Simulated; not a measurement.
# I2Ca4N2, a composed functional: a self-consistent calculation at fixed positions

Program: an electronic-structure code (development build), plane waves with its own PAW datasets. The cell is a crystal's, with a point defect. It was generated, and needn't be a real material. It carries a charge of +1 e.

## Input

Lengths are in Å, energies in eV and positions fractional. Keys for the starting density, mixing and convergence are left out.

```yaml
crystal:
  lattice:
    - [1.915454, 3.275843, -0.002426]
    - [-1.911322, 3.273457, -0.021863]
    - [0.1112, -0.080231, 21.558897]
  atoms:
    - { symbol: I, position: [0.288491, 0.304486, 0.74597] }
    - { symbol: Ca, position: [0.661541, 0.588734, 0.247287] }
    - { symbol: "N", position: [0.988712, 0.030001, 0.004099] }
    - { symbol: "N", position: [0.021732, 0.932684, 0.50388] }
    - { symbol: Ca, position: [0.325591, 0.353187, 0.084781] }
    - { symbol: Ca, position: [0.597443, 0.666867, 0.577246] }
    - { symbol: Ca, position: [0.363116, 0.280409, 0.420786] }
    - { symbol: I, position: [0.684018, 0.632718, 0.914232] }
kpoints:
  mp_grid: { grid: [5, 5, 1], shift: [0.5, 0.5, 0.0] }
magnetization:
  spin_polarized: false
scf:
  occupations: { method: fermi_dirac }
  lower_state_search: "off"
hamiltonian:
  pseudopotentials: { kind: paw }
  xc:
    exchange: { pbe: { weight: 1.0, kappa: 1.294, mu: 0.141 } }
    correlation: pbe
total_charge: 1
basis:
  ecutwfc: 420
```

## Result

- Free energy: -22832.8020 eV per cell, -2854.1002 eV per atom (its zero depends on the PAW datasets)
- Energy extrapolated to zero smearing: -22832.6366 eV per cell
- Valence electrons: 83
- k-points at the start of the run: 13
- Spin: not polarised

Electrons near each atom are the smooth valence density's integral over a sphere (radii in Å: I 1.40, Ca 1.40, N 1.02). The spheres may overlap, only waves up to 11 Å⁻¹ are summed, and the values aren't ionic charges.

| Atom | Electrons |
|---|---|
| I 1 | 14.85 |
| Ca 2 | 8.26 |
| N 3 | 4.25 |
| N 4 | 4.43 |
| Ca 5 | 8.27 |
| Ca 6 | 8.31 |
| Ca 7 | 8.26 |
| I 8 | 14.70 |

Long-wave Fourier components of the smooth valence density, as the integral over the cell of the density times exp(-iG·r), in electrons:

| h k l | d, Å | Re | Im |
|---|---|---|---|
| 0 0 1 | 21.558 | 5.29 | 10.5 |
| 0 0 2 | 10.779 | 6.85 | 4.65 |
| 0 0 3 | 7.186 | -2.10 | -0.15 |
| 0 0 4 | 5.389 | 13.3 | 6.04 |
| 0 0 5 | 4.311 | -8.32 | 8.47 |
| 0 0 6 | 3.593 | -40.0 | -4.97 |
| 1 0 0 | 3.306 | -14.3 | -2.38 |
| 0 1 0 | 3.302 | -16.7 | -3.74 |
| 1 1 0 | 3.275 | -13.1 | -4.95 |
| 0 1 -1 | 3.270 | -7.01 | 2.79 |
| 1 0 1 | 3.270 | 5.61 | 5.13 |
| 1 0 -1 | 3.265 | -2.42 | 6.65 |
| 0 1 1 | 3.258 | -3.95 | -0.05 |
| 1 1 -1 | 3.241 | -2.87 | 4.09 |

This state isn't known to be the ground state.
